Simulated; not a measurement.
# Co2F4, PBE +U: a self-consistent calculation at fixed positions

Program: an electronic-structure code (development build), plane waves with its own PAW datasets. The cell is a known structure type with other elements put in, at an estimated volume. It was generated, and needn't be a real material.

## Input

Lengths are in Å, energies in eV and positions fractional. Keys for the starting density, mixing and convergence are left out.

```yaml
crystal:
  lattice:
    - [4.75736764, 0.0, 0.0]
    - [0.0, 4.75736764, 0.0]
    - [0.0, 0.0, 3.12726359]
  atoms:
    - { symbol: Co, position: [0.0, 0.0, 0.0], spin: 3.0 }
    - { symbol: Co, position: [0.5, 0.5, 0.5], spin: -3.0 }
    - { symbol: F, position: [0.304, 0.304, 0.0] }
    - { symbol: F, position: [0.696, 0.696, 0.0] }
    - { symbol: F, position: [0.804, 0.196, 0.5] }
    - { symbol: F, position: [0.196, 0.804, 0.5] }
kpoints:
  mp_grid: { grid: [4, 4, 6], shift: [0.5, 0.5, 0.0] }
magnetization:
  spin_polarized: true
scf:
  occupations: { method: gaussian, width: 0.0625 }
hamiltonian:
  pseudopotentials: { kind: paw }
  xc: pbe
  hubbard:
    projectors: all-electron-ortho-atomic
    sites: [{ species: Co, l: d, u_eff: 2.98 }]
basis:
  ecutwfc: 420
```

## Result

- Free energy: -13484.1637 eV per cell, -2247.3606 eV per atom (its zero depends on the PAW datasets)
- Energy extrapolated to zero smearing: -13484.1637 eV per cell
- Valence electrons: 62
- k-points at the start of the run: 24
- Spin: collinear
- Total spin moment of the cell: about 0.0 μB

Electrons near each atom are the smooth valence density's integral over a sphere (radii in Å: Co 1.39, F 0.96). The spheres may overlap, only waves up to 11 Å⁻¹ are summed, and the values aren't ionic charges. The spin moments are the program's own, from other spheres that don't overlap.

| Atom | Electrons | Spin moment, μB |
|---|---|---|
| Co 1 | 16.43 | 2.60 |
| Co 2 | 16.43 | -2.60 |
| F 3 | 6.75 | -0.03 |
| F 4 | 6.75 | -0.03 |
| F 5 | 6.75 | 0.03 |
| F 6 | 6.75 | 0.03 |

Long-wave Fourier components of the smooth valence density, as its integral over the cell times exp(-iG·r), in electrons:

| h k l | d, Å | Re | Im |
|---|---|---|---|
| 1 1 0 | 3.364 | 28.6 | 0.00 |
| 1 -1 0 | 3.364 | 28.6 | 0.00 |
| 0 1 1 | 2.613 | 16.3 | 0.00 |
| 0 1 -1 | 2.613 | 16.3 | 0.00 |
| 1 0 1 | 2.613 | 16.3 | 0.00 |
| 1 0 -1 | 2.613 | 16.3 | 0.00 |
| 0 2 0 | 2.379 | 7.27 | 0.00 |
| 2 0 0 | 2.379 | 7.27 | 0.00 |
| 1 1 1 | 2.290 | -16.2 | 0.00 |
| 1 1 -1 | 2.290 | -16.2 | 0.00 |
| 1 -1 1 | 2.290 | 16.2 | 0.00 |
| 1 -1 -1 | 2.290 | 16.2 | 0.00 |
| 1 2 0 | 2.128 | 10.1 | 0.00 |
| 1 -2 0 | 2.128 | -10.1 | 0.00 |

This state isn't known to be the ground state.
